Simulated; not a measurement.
# Sr2MoMgO6, a composed functional: a self-consistent calculation at fixed positions

Program: an electronic-structure code (development build), plane waves with its own PAW datasets. The cell matches entry 4001302 of the Crystallography Open Database, at 1.043 times its volume per atom.

## Input

Lengths are in Å, energies in eV and positions fractional. Keys for the starting density, mixing and convergence are left out.

```yaml
crystal:
  lattice:
    - [-2.82021989, 2.82272451, 4.0150891]
    - [2.82410358, -2.82142657, 4.0150891]
    - [2.82059507, 2.82142657, -4.0150891]
  atoms:
    - { symbol: Sr, position: [0.2477, 0.7505, 0.501] }
    - { symbol: Sr, position: [0.7523, 0.2495, 0.499] }
    - { symbol: Mo, position: [0.0, 0.0, 0.0] }
    - { symbol: Mg, position: [0.5, 0.5, 0.0] }
    - { symbol: O, position: [0.25133, 0.23293, 0.9946] }
    - { symbol: O, position: [0.74867, 0.76707, 0.0054] }
    - { symbol: O, position: [0.20984, 0.26875, 0.48759] }
    - { symbol: O, position: [0.79016, 0.73125, 0.51241] }
    - { symbol: O, position: [0.27428, 0.78411, 0.04285] }
    - { symbol: O, position: [0.72572, 0.21589, 0.95715] }
kpoints:
  mp_grid: { grid: [4, 4, 5], shift: [0.0, 0.0, 0.0] }
magnetization:
  spin_polarized: false
scf:
  occupations: { method: fermi_dirac }
  lower_state_search: "off"
hamiltonian:
  pseudopotentials: { kind: paw }
  xc: { exchange: { slater: 0.4, rpbe: 0.6 }, correlation: pbesol }
basis:
  ecutwfc: 420
```

## Result

- Free energy: -17196.3237 eV per cell, -1719.6324 eV per atom (its zero depends on the PAW datasets)
- Energy extrapolated to zero smearing: -17196.3237 eV per cell
- Valence electrons: 80
- k-points at the start of the run: 42
- Spin: not polarised

Electrons near each atom are the smooth valence density's integral over a sphere (radii in Å: Sr 1.40, Mo 1.40, Mg 1.40, O 0.95). The spheres may overlap, only waves up to 11 Å⁻¹ are summed, and the values aren't ionic charges.

| Atom | Electrons |
|---|---|
| Sr 1 | 8.02 |
| Sr 2 | 8.02 |
| Mo 3 | 13.38 |
| Mg 4 | 9.85 |
| O 5 | 5.68 |
| O 6 | 5.68 |
| O 7 | 5.69 |
| O 8 | 5.69 |
| O 9 | 5.68 |
| O 10 | 5.68 |

Long-wave Fourier components of the smooth valence density, as the integral over the cell of the density times exp(-iG·r), in electrons:

| h k l | d, Å | Re | Im |
|---|---|---|---|
| 0 1 0 | 4.619 | 4.22 | 0.00 |
| 1 0 0 | 4.618 | 3.15 | 0.00 |
| 0 1 -1 | 4.617 | 4.34 | 0.00 |
| 1 0 -1 | 4.617 | 0.61 | 0.00 |
| 1 1 -1 | 4.015 | 15.5 | 0.00 |
| 0 0 1 | 3.991 | 15.1 | 0.00 |
| 1 -1 0 | 3.991 | 14.7 | 0.00 |
| 1 1 0 | 2.831 | 13.4 | 0.00 |
| 0 2 -1 | 2.831 | 13.7 | 0.00 |
| 2 0 -1 | 2.830 | 13.1 | 0.00 |
| 1 1 -2 | 2.830 | 13.8 | 0.00 |
| 1 -1 -1 | 2.822 | 14.6 | 0.00 |
| 1 -1 1 | 2.822 | 14.9 | 0.00 |
| 2 1 -1 | 2.419 | -0.87 | 0.00 |

This state isn't known to be the ground state.
